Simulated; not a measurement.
# Ag5Ba2LaS6, r2SCAN: a self-consistent calculation at fixed positions

Program: an electronic-structure code (development build), plane waves with its own PAW datasets. The cell is strained, with displaced atoms. It was generated, and needn't be a real material.

## Input

Lengths are in Å, energies in eV and positions fractional. Keys for the starting density, mixing and convergence are left out.

```yaml
crystal:
  lattice:
    - [0.035537, 4.17144, -0.010805]
    - [7.073428, -2.02728, -0.064089]
    - [1.070359, 0.036448, -11.285525]
  atoms:
    - { symbol: Ag, position: [0.014337, 0.058103, 0.753957] }
    - { symbol: Ag, position: [0.970285, 0.952714, 0.247084] }
    - { symbol: Ag, position: [0.983417, 0.012742, 0.994838] }
    - { symbol: Ba, position: [0.241238, 0.520863, 0.303417] }
    - { symbol: Ba, position: [0.787832, 0.459473, 0.705047] }
    - { symbol: La, position: [0.500385, 0.004911, 0.488376] }
    - { symbol: S, position: [0.170908, 0.346944, 0.897946] }
    - { symbol: S, position: [0.839664, 0.674879, 0.093601] }
    - { symbol: S, position: [0.114898, 0.272689, 0.544617] }
    - { symbol: S, position: [0.870997, 0.732621, 0.44019] }
    - { symbol: Ag, position: [0.364402, 0.686018, 0.980064] }
    - { symbol: Ag, position: [0.700375, 0.288967, 0.052939] }
    - { symbol: S, position: [0.41834, 0.815496, 0.743436] }
    - { symbol: S, position: [0.597484, 0.168345, 0.262864] }
kpoints:
  mp_grid: { grid: [5, 3, 2], shift: [0.0, 0.0, 0.0] }
magnetization:
  spin_polarized: false
scf:
  occupations: { method: fermi_dirac }
  lower_state_search: "off"
hamiltonian:
  pseudopotentials: { kind: paw }
  xc: r2scan
basis:
  ecutwfc: 500
```

## Result

- Free energy: -61664.7446 eV per cell, -4404.6246 eV per atom (its zero depends on the PAW datasets)
- Energy extrapolated to zero smearing: -61664.7444 eV per cell
- Valence electrons: 162
- k-points at the start of the run: 16
- Spin: not polarised

Electrons near each atom are the smooth valence density's integral over a sphere (radii in Å: Ag 1.40, Ba 1.40, La 1.40, S 1.32). The spheres may overlap, only waves up to 11 Å⁻¹ are summed, and the values aren't ionic charges.

| Atom | Electrons |
|---|---|
| Ag 1 | 18.01 |
| Ag 2 | 18.07 |
| Ag 3 | 18.07 |
| Ba 4 | 7.36 |
| Ba 5 | 7.38 |
| La 6 | 8.16 |
| S 7 | 5.38 |
| S 8 | 5.43 |
| S 9 | 5.42 |
| S 10 | 5.42 |
| Ag 11 | 18.10 |
| Ag 12 | 18.04 |
| S 13 | 5.27 |
| S 14 | 5.45 |

Long-wave Fourier components of the smooth valence density, as the integral over the cell of the density times exp(-iG·r), in electrons:

| h k l | d, Å | Re | Im |
|---|---|---|---|
| 0 0 1 | 11.274 | 37.0 | -3.90 |
| 0 1 0 | 7.052 | 30.7 | -3.92 |
| 0 1 1 | 6.280 | 5.67 | -1.06 |
| 0 1 -1 | 5.717 | -5.22 | 0.39 |
| 0 0 2 | 5.637 | 10.3 | -1.82 |
| 0 1 2 | 4.646 | -24.2 | 4.03 |
| 0 1 -2 | 4.196 | -2.55 | -0.17 |
| 1 0 0 | 4.018 | 28.6 | 6.30 |
| 1 -1 0 | 3.982 | 17.1 | 12.2 |
| 1 0 1 | 3.826 | 14.8 | 5.56 |
| 1 -1 -1 | 3.784 | 13.0 | 5.66 |
| 0 0 3 | 3.758 | 31.5 | -8.14 |
| 1 0 -1 | 3.744 | -5.22 | 2.00 |
| 1 -1 1 | 3.726 | -8.17 | 10.1 |

This state isn't known to be the ground state.
